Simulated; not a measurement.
# LuSb3, a composed functional: a self-consistent calculation at fixed positions

Program: an electronic-structure code (development build), plane waves with its own PAW datasets. The cell is a known structure type with other elements put in, at an estimated volume. It was generated, and needn't be a real material.

## Input

Lengths are in Å, energies in eV and positions fractional. Keys for the starting density, mixing and convergence are left out.

```yaml
crystal:
  lattice:
    - [4.665649, 0.0, 0.0]
    - [0.0, 4.665649, 0.0]
    - [0.0, 0.0, 4.665649]
  atoms:
    - { symbol: Lu, position: [0.0, 0.0, 0.0] }
    - { symbol: Sb, position: [0.0, 0.5, 0.5] }
    - { symbol: Sb, position: [0.5, 0.0, 0.5] }
    - { symbol: Sb, position: [0.5, 0.5, 0.0] }
kpoints:
  mp_grid: { grid: [4, 4, 4], shift: [0.0, 0.0, 0.0] }
magnetization:
  spin_polarized: false
scf:
  occupations: { method: methfessel_paxton, width: 0.1654 }
  lower_state_search: "off"
hamiltonian:
  pseudopotentials: { kind: paw }
  xc: { exchange: { pbe: 0.26, slater: 0.74 }, correlation: pbe }
basis:
  ecutwfc: 420
```

## Result

- Free energy: -33490.3480 eV per cell, -8372.5870 eV per atom (its zero depends on the PAW datasets)
- Energy extrapolated to zero smearing: -33490.3471 eV per cell
- Valence electrons: 70
- k-points at the start of the run: 10
- Spin: not polarised

Electrons near each atom are the smooth valence density's integral over a sphere (radii in Å: Lu 1.40, Sb 1.40). The spheres may overlap, only waves up to 11 Å⁻¹ are summed, and the values aren't ionic charges.

| Atom | Electrons |
|---|---|
| Lu 1 | 22.78 |
| Sb 2 | 13.04 |
| Sb 3 | 13.04 |
| Sb 4 | 13.04 |

Long-wave Fourier components of the smooth valence density, as its integral over the cell times exp(-iG·r), in electrons:

| h k l | d, Å | Re | Im |
|---|---|---|---|
| 0 0 1 | 4.666 | 9.09 | 0.00 |
| 0 1 0 | 4.666 | 9.09 | 0.00 |
| 1 0 0 | 4.666 | 9.09 | 0.00 |
| 0 1 1 | 3.299 | 8.46 | 0.00 |
| 0 1 -1 | 3.299 | 8.46 | 0.00 |
| 1 0 1 | 3.299 | 8.46 | 0.00 |
| 1 0 -1 | 3.299 | 8.46 | 0.00 |
| 1 1 0 | 3.299 | 8.46 | 0.00 |
| 1 -1 0 | 3.299 | 8.46 | 0.00 |
| 1 1 1 | 2.694 | 40.1 | 0.00 |
| 1 1 -1 | 2.694 | 40.1 | 0.00 |
| 1 -1 1 | 2.694 | 40.1 | 0.00 |
| 1 -1 -1 | 2.694 | 40.1 | 0.00 |
| 0 0 2 | 2.333 | 35.3 | 0.00 |

This state isn't known to be the ground state.
